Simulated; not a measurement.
# Ca4Ge2Zr, a composed functional: a self-consistent calculation at fixed positions

Program: an electronic-structure code (development build), plane waves with its own PAW datasets. The cell is a known structure type with other elements put in, at an estimated volume. It was generated, and needn't be a real material.

## Input

Lengths are in Å, energies in eV and positions fractional. Keys for the starting density, mixing and convergence are left out.

```yaml
crystal:
  lattice:
    - [5.564876, 0.0, 0.0]
    - [-2.782438, 4.819324, 0.0]
    - [-2.782438, 1.606441, 7.143807]
  atoms:
    - { symbol: Ca, position: [0.787, 0.213, 0.361] }
    - { symbol: Ca, position: [0.213, 0.787, 0.639] }
    - { symbol: Ca, position: [0.927, 0.073, 0.781] }
    - { symbol: Ca, position: [0.073, 0.927, 0.219] }
    - { symbol: Ge, position: [0.635, 0.365, 0.905] }
    - { symbol: Ge, position: [0.365, 0.635, 0.095] }
    - { symbol: Zr, position: [0.5, 0.5, 0.5] }
kpoints:
  mp_grid: { grid: [4, 4, 3], shift: [0.5, 0.5, 0.0] }
magnetization:
  spin_polarized: false
scf:
  occupations: { method: fermi_dirac }
  lower_state_search: "off"
hamiltonian:
  pseudopotentials: { kind: paw }
  xc: { exchange: { b88: 0.28, slater: 0.72 }, correlation: pbe }
basis:
  ecutwfc: 420
```

## Result

- Free energy: -19593.1435 eV per cell, -2799.0205 eV per atom (its zero depends on the PAW datasets)
- Energy extrapolated to zero smearing: -19593.0309 eV per cell
- Valence electrons: 80
- k-points at the start of the run: 16
- Spin: not polarised

Electrons near each atom are the smooth valence density's integral over a sphere (radii in Å: Ca 1.40, Ge 1.40, Zr 1.40). The spheres may overlap, only waves up to 11 Å⁻¹ are summed, and the values aren't ionic charges.

| Atom | Electrons |
|---|---|
| Ca 1 | 8.55 |
| Ca 2 | 8.55 |
| Ca 3 | 8.44 |
| Ca 4 | 8.44 |
| Ge 5 | 12.64 |
| Ge 6 | 12.64 |
| Zr 7 | 9.89 |

Long-wave Fourier components of the smooth valence density, as its integral over the cell times exp(-iG·r), in electrons:

| h k l | d, Å | Re | Im |
|---|---|---|---|
| 0 0 1 | 7.144 | 3.12 | 0.00 |
| 1 0 0 | 4.702 | -7.52 | 0.00 |
| 1 -1 -1 | 4.702 | -7.51 | 0.00 |
| 0 1 0 | 4.702 | -7.52 | 0.00 |
| 1 0 -1 | 4.395 | 1.18 | 0.00 |
| 1 -1 0 | 4.395 | 1.18 | 0.00 |
| 0 1 1 | 4.395 | 1.18 | 0.00 |
| 1 0 1 | 3.583 | -9.30 | 0.00 |
| 1 -1 -2 | 3.583 | -9.29 | 0.00 |
| 0 1 -1 | 3.583 | -9.30 | 0.00 |
| 0 0 2 | 3.572 | 0.82 | 0.00 |
| 0 1 2 | 3.203 | 5.80 | 0.00 |
| 1 0 -2 | 3.203 | 5.80 | 0.00 |
| 1 -1 1 | 3.203 | 5.79 | 0.00 |

This state isn't known to be the ground state.
